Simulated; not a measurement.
# CoSi5Sr, HSE06: a self-consistent calculation at fixed positions

Program: an electronic-structure code (development build), plane waves with its own PAW datasets. The cell is a known structure type with other elements put in, at an estimated volume. It was generated, and needn't be a real material.

## Input

Lengths are in Å, energies in eV and positions fractional. Keys for the starting density, mixing and convergence are left out.

```yaml
crystal:
  lattice:
    - [4.135733, 0.0, 0.0]
    - [0.0, 4.135733, 0.0]
    - [0.0, 0.0, 6.569017]
  atoms:
    - { symbol: Co, position: [0.0, 0.0, 0.5] }
    - { symbol: Si, position: [0.5, 0.5, 0.0] }
    - { symbol: Sr, position: [0.0, 0.0, 0.0] }
    - { symbol: Si, position: [0.0, 0.5, 0.3082] }
    - { symbol: Si, position: [0.5, 0.0, 0.3082] }
    - { symbol: Si, position: [0.0, 0.5, 0.6918] }
    - { symbol: Si, position: [0.5, 0.0, 0.6918] }
kpoints:
  mp_grid: { grid: [3, 3, 2], shift: [0, 0, 0] }
magnetization:
  spin_polarized: false
scf:
  occupations: { method: fermi_dirac }
hamiltonian:
  pseudopotentials: { kind: paw }
  xc: hse06
basis:
  ecutwfc: 420
```

## Result

The hybrid ran on the mesh above. Its free energy and density were then corrected to a 4×4×3 mesh, by adding the change that a PBE run showed between the two meshes.

- Free energy: -11851.4545 eV per cell, -1693.0649 eV per atom (its zero depends on the PAW datasets)
- Valence electrons: 47
- k-points at the start of the run: 6
- Spin: not polarised

Electrons near each atom are the smooth valence density's integral over a sphere (radii in Å: Co 1.39, Si 1.40, Sr 1.40). The spheres may overlap, only waves up to 11 Å⁻¹ are summed, and the values aren't ionic charges.

| Atom | Electrons |
|---|---|
| Co 1 | 17.34 |
| Si 2 | 3.19 |
| Sr 3 | 8.46 |
| Si 4 | 3.34 |
| Si 5 | 3.34 |
| Si 6 | 3.34 |
| Si 7 | 3.34 |

Long-wave Fourier components of the smooth valence density, as its integral over the cell times exp(-iG·r), in electrons:

| h k l | d, Å | Re | Im |
|---|---|---|---|
| 0 0 1 | 6.569 | -8.87 | 0.00 |
| 0 1 0 | 4.136 | 18.9 | 0.00 |
| 1 0 0 | 4.136 | 18.9 | 0.00 |
| 0 1 1 | 3.500 | -9.66 | 0.00 |
| 0 1 -1 | 3.500 | -9.66 | 0.00 |
| 1 0 1 | 3.500 | -9.66 | 0.00 |
| 1 0 -1 | 3.500 | -9.66 | 0.00 |
| 0 0 2 | 3.284 | 15.8 | 0.00 |
| 1 1 0 | 2.924 | 14.1 | 0.00 |
| 1 -1 0 | 2.924 | 14.1 | 0.00 |
| 1 1 1 | 2.672 | -6.37 | 0.00 |
| 1 1 -1 | 2.672 | -6.37 | 0.00 |
| 1 -1 1 | 2.672 | -6.37 | 0.00 |
| 1 -1 -1 | 2.672 | -6.37 | 0.00 |

This state isn't known to be the ground state.
